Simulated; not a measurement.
# Th4Ag2, PBE: a self-consistent calculation at fixed positions

Program: an electronic-structure code (development build), plane waves with its own PAW datasets. The cell is strained, with displaced atoms. It was generated, and needn't be a real material.

## Input

Lengths are in Å, energies in eV and positions fractional. Keys for the starting density, mixing and convergence are left out.

```yaml
crystal:
  lattice:
    - [-0.031893, -0.129436, 5.632082]
    - [3.666931, -3.882723, 2.879392]
    - [3.805478, 3.989378, -2.920819]
  atoms:
    - { symbol: Th, position: [0.674635, 0.510717, 0.839257] }
    - { symbol: Th, position: [0.159659, 0.17784, 0.475942] }
    - { symbol: Th, position: [0.322602, 0.498444, 0.185898] }
    - { symbol: Th, position: [0.834398, 0.830363, 0.508074] }
    - { symbol: Ag, position: [0.247504, 0.958994, 0.979679] }
    - { symbol: Ag, position: [0.756761, 0.975401, 0.957374] }
kpoints:
  mp_grid: { grid: [4, 4, 4], shift: [0.5, 0.5, 0.0] }
magnetization:
  spin_polarized: false
scf:
  occupations: { method: fermi_dirac }
  lower_state_search: "off"
hamiltonian:
  pseudopotentials: { kind: paw }
  xc: pbe
basis:
  ecutwfc: 420
```

## Result

- Free energy: -68115.4658 eV per cell, -11352.5776 eV per atom (its zero depends on the PAW datasets)
- Energy extrapolated to zero smearing: -68115.3411 eV per cell
- Valence electrons: 86
- k-points at the start of the run: 32
- Spin: not polarised

Electrons near each atom are the smooth valence density's integral over a sphere (radii in Å: Th 1.40, Ag 1.40). The spheres may overlap, only waves up to 11 Å⁻¹ are summed, and the values aren't ionic charges.

| Atom | Electrons |
|---|---|
| Th 1 | 8.63 |
| Th 2 | 8.60 |
| Th 3 | 8.60 |
| Th 4 | 8.64 |
| Ag 5 | 18.32 |
| Ag 6 | 18.34 |

Long-wave Fourier components of the smooth valence density, as the integral over the cell of the density times exp(-iG·r), in electrons:

| h k l | d, Å | Re | Im |
|---|---|---|---|
| 0 0 1 | 5.449 | 23.6 | 5.09 |
| 0 1 0 | 5.300 | 23.5 | 7.05 |
| 1 1 -1 | 4.650 | 4.54 | -1.07 |
| 1 0 -1 | 4.517 | 5.19 | 0.27 |
| 1 1 0 | 4.473 | 0.97 | 0.43 |
| 1 0 0 | 4.457 | 1.94 | 0.07 |
| 0 1 -1 | 3.867 | 19.9 | 0.30 |
| 0 1 1 | 3.735 | 14.9 | 11.8 |
| 1 1 -2 | 3.017 | -7.14 | -1.58 |
| 1 2 -1 | 2.953 | 16.8 | 0.57 |
| 1 0 -2 | 2.948 | 13.3 | -0.68 |
| 1 0 1 | 2.899 | -12.1 | -0.01 |
| 1 2 0 | 2.877 | -6.40 | 1.62 |
| 1 1 1 | 2.874 | 9.88 | -0.45 |

This state isn't known to be the ground state.
